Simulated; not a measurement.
# TbN, a composed functional: a self-consistent calculation at fixed positions

Program: an electronic-structure code (development build), plane waves with its own PAW datasets. The cell is a known structure type with other elements put in, at an estimated volume. It was generated, and needn't be a real material.

## Input

Lengths are in Å, energies in eV and positions fractional. Keys for the starting density, mixing and convergence are left out.

```yaml
crystal:
  lattice:
    - [0.0, 2.434924, 2.434924]
    - [2.434924, 0.0, 2.434924]
    - [2.434924, 2.434924, 0.0]
  atoms:
    - { symbol: Tb, position: [0.0, 0.0, 0.0] }
    - { symbol: "N", position: [0.5, 0.5, 0.5] }
kpoints:
  mp_grid: { grid: [4, 4, 4], shift: [0, 0, 0] }
magnetization:
  spin_polarized: false
scf:
  occupations: { method: fermi_dirac }
hamiltonian:
  pseudopotentials: { kind: paw }
  xc:
    exchange: pbe
    correlation: pbe
    exx: { coeff: 0.236, omega: 0.1 }
basis:
  ecutwfc: 420
```

## Result

The hybrid ran on the mesh above. Its free energy and density were then corrected to a 6×6×6 mesh, by adding the change that a PBE run showed between the two meshes.

- Free energy: -10325.5599 eV per cell, -5162.7799 eV per atom (its zero depends on the PAW datasets)
- Valence electrons: 24
- Spin: not polarised

Electrons near each atom are the smooth valence density's integral over a sphere (radii in Å: Tb 1.40, N 1.02). The spheres may overlap, only waves up to 11 Å⁻¹ are summed, and the values aren't ionic charges.

| Atom | Electrons |
|---|---|
| Tb 1 | 16.90 |
| N 2 | 4.89 |

Long-wave Fourier components of the smooth valence density, as its integral over the cell times exp(-iG·r), in electrons:

| h k l | d, Å | Re | Im |
|---|---|---|---|
| 0 1 0 | 2.812 | 7.61 | 0.00 |
| 1 0 0 | 2.812 | 7.61 | 0.00 |
| 1 1 1 | 2.812 | 7.61 | 0.00 |
| 0 0 1 | 2.812 | 7.61 | 0.00 |
| 0 1 1 | 2.435 | 12.5 | 0.00 |
| 1 0 1 | 2.435 | 12.5 | 0.00 |
| 1 1 0 | 2.435 | 12.5 | 0.00 |
| 1 -1 0 | 1.722 | 7.45 | 0.00 |
| 1 2 1 | 1.722 | 7.45 | 0.00 |
| 2 1 1 | 1.722 | 7.45 | 0.00 |
| 0 1 -1 | 1.722 | 7.45 | 0.00 |
| 1 0 -1 | 1.722 | 7.45 | 0.00 |
| 1 1 2 | 1.722 | 7.45 | 0.00 |
| 0 2 1 | 1.468 | 3.51 | 0.00 |

A later search on this cell and these settings reached a lower state, so the state above isn't the ground state.
